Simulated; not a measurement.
# Hf2Si2Se2, PBE: a self-consistent calculation at fixed positions

Program: an electronic-structure code (development build), plane waves with its own PAW datasets. The cell is strained, with displaced atoms. It was generated, and needn't be a real material.

## Input

Lengths are in Å, energies in eV and positions fractional. Keys for the starting density, mixing and convergence are left out.

```yaml
crystal:
  lattice:
    - [3.696711, 0.063529, 0.004425]
    - [0.063529, 3.616601, -0.006979]
    - [0.010143, -0.015996, 8.475807]
  atoms:
    - { symbol: Hf, position: [0.973639, 0.501539, 0.251092] }
    - { symbol: Hf, position: [0.507278, 0.002412, 0.730515] }
    - { symbol: Si, position: [0.013312, 0.000719, 0.018385] }
    - { symbol: Si, position: [0.493716, 0.527074, 0.989329] }
    - { symbol: Se, position: [0.015531, 0.485546, 0.615096] }
    - { symbol: Se, position: [0.492523, 0.003617, 0.374434] }
kpoints:
  mp_grid: { grid: [5, 5, 2], shift: [0.5, 0.0, 0.5] }
magnetization:
  spin_polarized: false
scf:
  occupations: { method: fermi_dirac }
  lower_state_search: "off"
hamiltonian:
  pseudopotentials: { kind: paw }
  xc: pbe
basis:
  ecutwfc: 420
```

## Result

- Free energy: -43657.9924 eV per cell, -7276.3321 eV per atom (its zero depends on the PAW datasets)
- Energy extrapolated to zero smearing: -43657.9821 eV per cell
- Valence electrons: 92
- k-points at the start of the run: 25
- Spin: not polarised

Electrons near each atom are the smooth valence density's integral over a sphere (radii in Å: Hf 1.40, Si 1.40, Se 1.40). The spheres may overlap, only waves up to 11 Å⁻¹ are summed, and the values aren't ionic charges.

| Atom | Electrons |
|---|---|
| Hf 1 | 23.99 |
| Hf 2 | 23.89 |
| Si 3 | 3.49 |
| Si 4 | 3.46 |
| Se 5 | 15.19 |
| Se 6 | 15.18 |

Long-wave Fourier components of the smooth valence density, as its integral over the cell times exp(-iG·r), in electrons:

| h k l | d, Å | Re | Im |
|---|---|---|---|
| 0 0 1 | 8.476 | -18.3 | -1.08 |
| 0 0 2 | 4.238 | -35.2 | -4.86 |
| 1 0 0 | 3.695 | -0.26 | 2.15 |
| 0 1 0 | 3.615 | 0.04 | -1.20 |
| 1 0 1 | 3.390 | 4.27 | -20.2 |
| 1 0 -1 | 3.384 | -0.94 | 22.1 |
| 0 1 -1 | 3.330 | -2.59 | -19.4 |
| 0 1 1 | 3.321 | -0.68 | 21.9 |
| 0 0 3 | 2.825 | 21.2 | 2.27 |
| 1 0 2 | 2.788 | 0.66 | -20.5 |
| 1 0 -2 | 2.782 | 1.43 | 13.1 |
| 0 1 -2 | 2.756 | -0.06 | -15.9 |
| 0 1 2 | 2.745 | -1.64 | 16.1 |
| 1 1 0 | 2.630 | -49.8 | -1.83 |

This state isn't known to be the ground state.
